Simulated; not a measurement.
# BaGaHSn, r2SCAN: a self-consistent calculation at fixed positions

Program: an electronic-structure code (development build), plane waves with its own PAW datasets. The cell matches entry 4124016 of the Crystallography Open Database, at 0.975 times its volume per atom.

## Input

Lengths are in Å, energies in eV and positions fractional. Keys for the starting density, mixing and convergence are left out.

```yaml
crystal:
  lattice:
    - [4.520429, 0.0, 0.0]
    - [-2.260214, 3.914806, 0.0]
    - [0.0, 0.0, 5.253176]
  atoms:
    - { symbol: Ba, position: [0.0, 0.0, 0.0] }
    - { symbol: Ga, position: [0.6667, 0.3333, 0.5509] }
    - { symbol: H, position: [0.6667, 0.3333, 0.8737] }
    - { symbol: Sn, position: [0.3333, 0.6667, 0.4424] }
kpoints:
  mp_grid: { grid: [5, 5, 4], shift: [0.0, 0.0, 0.0] }
magnetization:
  spin_polarized: false
scf:
  occupations: { method: fermi_dirac }
  lower_state_search: "off"
hamiltonian:
  pseudopotentials: { kind: paw }
  xc: r2scan
basis:
  ecutwfc: 500
```

## Result

- Free energy: -15811.7289 eV per cell, -3952.9322 eV per atom (its zero depends on the PAW datasets)
- Energy extrapolated to zero smearing: -15811.7277 eV per cell
- Valence electrons: 38
- k-points at the start of the run: 33
- Spin: not polarised

Electrons near each atom are the smooth valence density's integral over a sphere (radii in Å: Ba 1.40, Ga 1.40, H 0.66, Sn 1.40). The spheres may overlap, only waves up to 11 Å⁻¹ are summed, and the values aren't ionic charges.

| Atom | Electrons |
|---|---|
| Ba 1 | 7.35 |
| Ga 2 | 12.14 |
| H 3 | 0.69 |
| Sn 4 | 12.43 |

Long-wave Fourier components of the smooth valence density, as its integral over the cell times exp(-iG·r), in electrons:

| h k l | d, Å | Re | Im |
|---|---|---|---|
| 0 0 1 | 5.253 | -14.2 | 0.12 |
| 0 1 0 | 3.915 | -5.58 | -0.96 |
| 1 0 0 | 3.915 | -5.58 | 0.96 |
| 1 -1 0 | 3.915 | -5.59 | -0.96 |
| 0 1 1 | 3.139 | 17.5 | 0.13 |
| 0 1 -1 | 3.139 | 6.16 | 0.53 |
| 1 0 1 | 3.139 | 6.16 | -0.53 |
| 1 0 -1 | 3.139 | 17.5 | -0.13 |
| 1 -1 1 | 3.139 | 17.5 | 0.13 |
| 1 -1 -1 | 3.139 | 6.17 | 0.53 |
| 0 0 2 | 2.627 | 14.6 | 0.38 |
| 1 1 0 | 2.260 | 15.8 | 0.00 |
| 1 -2 0 | 2.260 | 15.8 | 0.00 |
| 2 -1 0 | 2.260 | 15.8 | 0.00 |

This state isn't known to be the ground state.
